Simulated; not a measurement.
# Al2As4Sr4, r2SCAN: a self-consistent calculation at fixed positions

Program: an electronic-structure code (development build), plane waves with its own PAW datasets. The cell is a known structure type with other elements put in, at an estimated volume. It was generated, and needn't be a real material.

## Input

Lengths are in Å, energies in eV and positions fractional. Keys for the starting density, mixing and convergence are left out.

```yaml
crystal:
  lattice:
    - [0.0, 5.83434, 0.0]
    - [5.197189, -2.91717, 0.0]
    - [2.027417, 0.0, -7.712154]
  atoms:
    - { symbol: Al, position: [0.1636, 0.0, 0.25] }
    - { symbol: Al, position: [0.8364, 0.0, 0.75] }
    - { symbol: As, position: [0.268, 0.277, 0.5016] }
    - { symbol: As, position: [0.991, 0.723, 0.9984] }
    - { symbol: As, position: [0.732, 0.723, 0.4984] }
    - { symbol: As, position: [0.009, 0.277, 0.0016] }
    - { symbol: Sr, position: [0.48513, 0.71052, 0.14741] }
    - { symbol: Sr, position: [0.77461, 0.28948, 0.35259] }
    - { symbol: Sr, position: [0.51487, 0.28948, 0.85259] }
    - { symbol: Sr, position: [0.22539, 0.71052, 0.64741] }
kpoints:
  mp_grid: { grid: [4, 4, 3], shift: [0.0, 0.5, 0.5] }
magnetization:
  spin_polarized: false
scf:
  occupations: { method: fermi_dirac }
  lower_state_search: "off"
hamiltonian:
  pseudopotentials: { kind: paw }
  xc: r2scan
basis:
  ecutwfc: 500
```

## Result

- Free energy: -34767.9803 eV per cell, -3476.7980 eV per atom (its zero depends on the PAW datasets)
- Energy extrapolated to zero smearing: -34767.9187 eV per cell
- Valence electrons: 106
- k-points at the start of the run: 16
- Spin: not polarised

Electrons near each atom are the smooth valence density's integral over a sphere (radii in Å: Al 1.40, As 1.40, Sr 1.40). The spheres may overlap, only waves up to 11 Å⁻¹ are summed, and the values aren't ionic charges.

| Atom | Electrons |
|---|---|
| Al 1 | 1.97 |
| Al 2 | 1.97 |
| As 3 | 14.20 |
| As 4 | 14.20 |
| As 5 | 14.20 |
| As 6 | 14.20 |
| Sr 7 | 8.13 |
| Sr 8 | 8.13 |
| Sr 9 | 8.13 |
| Sr 10 | 8.13 |

Long-wave Fourier components of the smooth valence density, as its integral over the cell times exp(-iG·r), in electrons:

| h k l | d, Å | Re | Im |
|---|---|---|---|
| 1 0 0 | 5.046 | 12.3 | 0.00 |
| 1 -1 0 | 5.046 | 12.3 | 0.00 |
| 0 1 0 | 5.026 | -12.3 | 0.00 |
| 1 0 1 | 4.493 | 25.7 | 0.00 |
| 1 -1 -1 | 4.493 | -25.7 | 0.00 |
| 1 0 -1 | 3.995 | 10.9 | 0.00 |
| 1 -1 1 | 3.995 | -10.9 | 0.00 |
| 0 0 2 | 3.856 | 37.9 | 0.00 |
| 0 1 2 | 3.522 | 11.6 | 0.00 |
| 1 0 2 | 3.272 | 9.84 | 0.00 |
| 1 -1 -2 | 3.272 | 9.84 | 0.00 |
| 1 1 1 | 2.942 | 0.88 | 0.00 |
| 1 -2 -1 | 2.942 | -0.88 | 0.00 |
| 2 -1 0 | 2.917 | -3.74 | 0.00 |

This state isn't known to be the ground state.
